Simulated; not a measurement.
# K6Sn2, HSE06: a self-consistent calculation at fixed positions

Program: an electronic-structure code (development build), plane waves with its own PAW datasets. The cell is a crystal's, with a point defect. It was generated, and needn't be a real material.

## Input

Lengths are in Å, energies in eV and positions fractional. Keys for the starting density, mixing and convergence are left out.

```yaml
crystal:
  lattice:
    - [3.053964, 5.271185, 0.055986]
    - [-3.113758, 5.305706, 0.018048]
    - [0.067331, 0.07586, 10.775209]
  atoms:
    - { symbol: K, position: [0.350463, 0.351906, 0.299511] }
    - { symbol: Sn, position: [0.658685, 0.732302, 0.735493] }
    - { symbol: K, position: [0.000532, 0.945569, 0.260824] }
    - { symbol: K, position: [0.978485, 0.030131, 0.72219] }
    - { symbol: K, position: [0.333198, 0.342002, 0.587298] }
    - { symbol: Sn, position: [0.678288, 0.69774, 0.073505] }
    - { symbol: K, position: [0.33999, 0.298034, 0.929497] }
    - { symbol: K, position: [0.684382, 0.678691, 0.411532] }
kpoints:
  mp_grid: { grid: [2, 2, 1], shift: [0, 0, 0] }
magnetization:
  spin_polarized: false
scf:
  occupations: { method: gaussian, width: 0.0362 }
hamiltonian:
  pseudopotentials: { kind: paw }
  xc: hse06
basis:
  ecutwfc: 420
```

## Result

The hybrid ran on the mesh above. Its free energy and density were then corrected to a 4×4×2 mesh, by adding the change that a PBE run showed between the two meshes.

- Free energy: -21286.8580 eV per cell, -2660.8573 eV per atom (its zero depends on the PAW datasets)
- Valence electrons: 82
- k-points at the start of the run: 4
- Spin: not polarised

Electrons near each atom are the smooth valence density's integral over a sphere (radii in Å: K 1.40, Sn 1.40). The spheres may overlap, only waves up to 11 Å⁻¹ are summed, and the values aren't ionic charges.

| Atom | Electrons |
|---|---|
| K 1 | 7.85 |
| Sn 2 | 12.12 |
| K 3 | 7.84 |
| K 4 | 7.85 |
| K 5 | 7.85 |
| Sn 6 | 12.04 |
| K 7 | 7.82 |
| K 8 | 7.86 |

Long-wave Fourier components of the smooth valence density, as its integral over the cell times exp(-iG·r), in electrons:

| h k l | d, Å | Re | Im |
|---|---|---|---|
| 0 0 1 | 10.774 | -0.50 | 2.90 |
| 0 0 2 | 5.387 | -13.1 | -3.42 |
| 0 1 0 | 5.354 | -4.61 | 11.6 |
| 1 0 0 | 5.301 | -11.5 | 9.84 |
| 1 1 0 | 5.288 | -17.9 | -0.50 |
| 0 1 -1 | 4.802 | -0.67 | 0.69 |
| 1 0 1 | 4.791 | -4.44 | 2.00 |
| 0 1 1 | 4.787 | 1.38 | 6.99 |
| 1 1 1 | 4.774 | -0.75 | -8.44 |
| 1 0 -1 | 4.723 | -0.15 | 6.12 |
| 1 1 -1 | 4.721 | -8.99 | -0.42 |
| 1 0 2 | 3.813 | -4.45 | -3.73 |
| 0 1 -2 | 3.804 | -19.2 | -3.11 |
| 1 1 2 | 3.801 | -16.8 | -0.40 |

This state isn't known to be the ground state.
